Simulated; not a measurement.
# ErV2O8K3, a composed functional +U: a self-consistent calculation at fixed positions

Program: an electronic-structure code (development build), plane waves with its own PAW datasets. The cell is strained, with displaced atoms. It was generated, and needn't be a real material.

## Input

Lengths are in Å, energies in eV and positions fractional. Keys for the starting density, mixing and convergence are left out.

```yaml
crystal:
  lattice:
    - [5.85449032, 0.00250247, -0.00193737]
    - [-2.92507795, 5.04900319, 0.00387537]
    - [-0.00250533, 0.00434028, 7.5524488]
  atoms:
    - { symbol: Er, position: [0.98886049, 0.99045502, 0.48733631] }
    - { symbol: V, position: [0.64325369, 0.31301891, 0.74355569] }
    - { symbol: V, position: [0.33423121, 0.66779824, 0.2497144] }
    - { symbol: O, position: [0.66130148, 0.31472134, 0.96729835] }
    - { symbol: O, position: [0.33750855, 0.66646433, 0.04500355] }
    - { symbol: O, position: [0.34695766, 0.18613701, 0.6784824] }
    - { symbol: O, position: [0.82158924, 0.1821169, 0.67446686] }
    - { symbol: O, position: [0.82314589, 0.65663773, 0.66780498] }
    - { symbol: O, position: [0.17888246, 0.33683023, 0.33367631] }
    - { symbol: O, position: [0.16814596, 0.81237056, 0.32604208] }
    - { symbol: O, position: [0.63635649, 0.80628018, 0.33667925] }
    - { symbol: K, position: [0.66941747, 0.34095114, 0.29065313] }
    - { symbol: K, position: [0.34123121, 0.65903246, 0.70362764] }
    - { symbol: K, position: [0.00110795, 0.01487026, 0.00246981] }
kpoints:
  mp_grid: { grid: [4, 4, 3], shift: [0.0, 0.5, 0.5] }
magnetization:
  spin_polarized: false
scf:
  occupations: { method: fermi_dirac }
hamiltonian:
  pseudopotentials: { kind: paw }
  xc: { exchange: r2scan, correlation: pbe }
  hubbard:
    projectors: all-electron-ortho-atomic
    sites:
      - { species: Er, l: f, u_eff: 7.21 }
      - { species: V, l: d, u_eff: 6.86 }
basis:
  ecutwfc: 500
```

## Result

- Free energy: -27103.5541 eV per cell, -1935.9681 eV per atom (its zero depends on the PAW datasets)
- Energy extrapolated to zero smearing: -27103.4852 eV per cell
- Valence electrons: 123
- k-points at the start of the run: 24
- Spin: not polarised

Electrons near each atom are the smooth valence density's integral over a sphere (radii in Å: Er 1.40, V 1.40, O 0.95, K 1.40). The spheres may overlap, only waves up to 11 Å⁻¹ are summed, and the values aren't ionic charges.

| Atom | Electrons |
|---|---|
| Er 1 | 20.19 |
| V 2 | 15.22 |
| V 3 | 15.52 |
| O 4 | 5.75 |
| O 5 | 5.91 |
| O 6 | 5.93 |
| O 7 | 5.85 |
| O 8 | 5.76 |
| O 9 | 5.81 |
| O 10 | 5.86 |
| O 11 | 5.89 |
| K 12 | 7.89 |
| K 13 | 7.86 |
| K 14 | 7.80 |

Eigenvalues of the Hubbard occupation matrices (for one spin):

- Er 1 4f: 0.02 0.56 1.00 1.00 1.00 1.00 1.00
- V 2 3d: 0.25 0.26 0.33 0.36 0.37
- V 3 3d: 0.24 0.26 0.34 0.35 0.39

Long-wave Fourier components of the smooth valence density, as its integral over the cell times exp(-iG·r), in electrons:

| h k l | d, Å | Re | Im |
|---|---|---|---|
| 0 0 1 | 7.552 | -22.2 | -1.92 |
| 1 0 0 | 5.067 | 3.60 | 0.48 |
| 1 -1 0 | 5.063 | 7.38 | 1.06 |
| 0 1 0 | 5.050 | 5.88 | -0.39 |
| 1 -1 -1 | 4.208 | -33.5 | 1.05 |
| 1 0 1 | 4.208 | -32.6 | -4.19 |
| 1 0 -1 | 4.208 | 1.43 | 1.13 |
| 1 -1 1 | 4.203 | 0.00 | -0.49 |
| 0 1 1 | 4.200 | 4.74 | -2.09 |
| 0 1 -1 | 4.196 | -33.2 | -2.49 |
| 0 0 2 | 3.776 | -14.2 | 1.20 |
| 1 -1 -2 | 3.029 | 25.0 | -1.57 |
| 1 0 2 | 3.028 | 27.1 | 4.99 |
| 1 0 -2 | 3.028 | 27.3 | -0.58 |

This state isn't known to be the ground state.
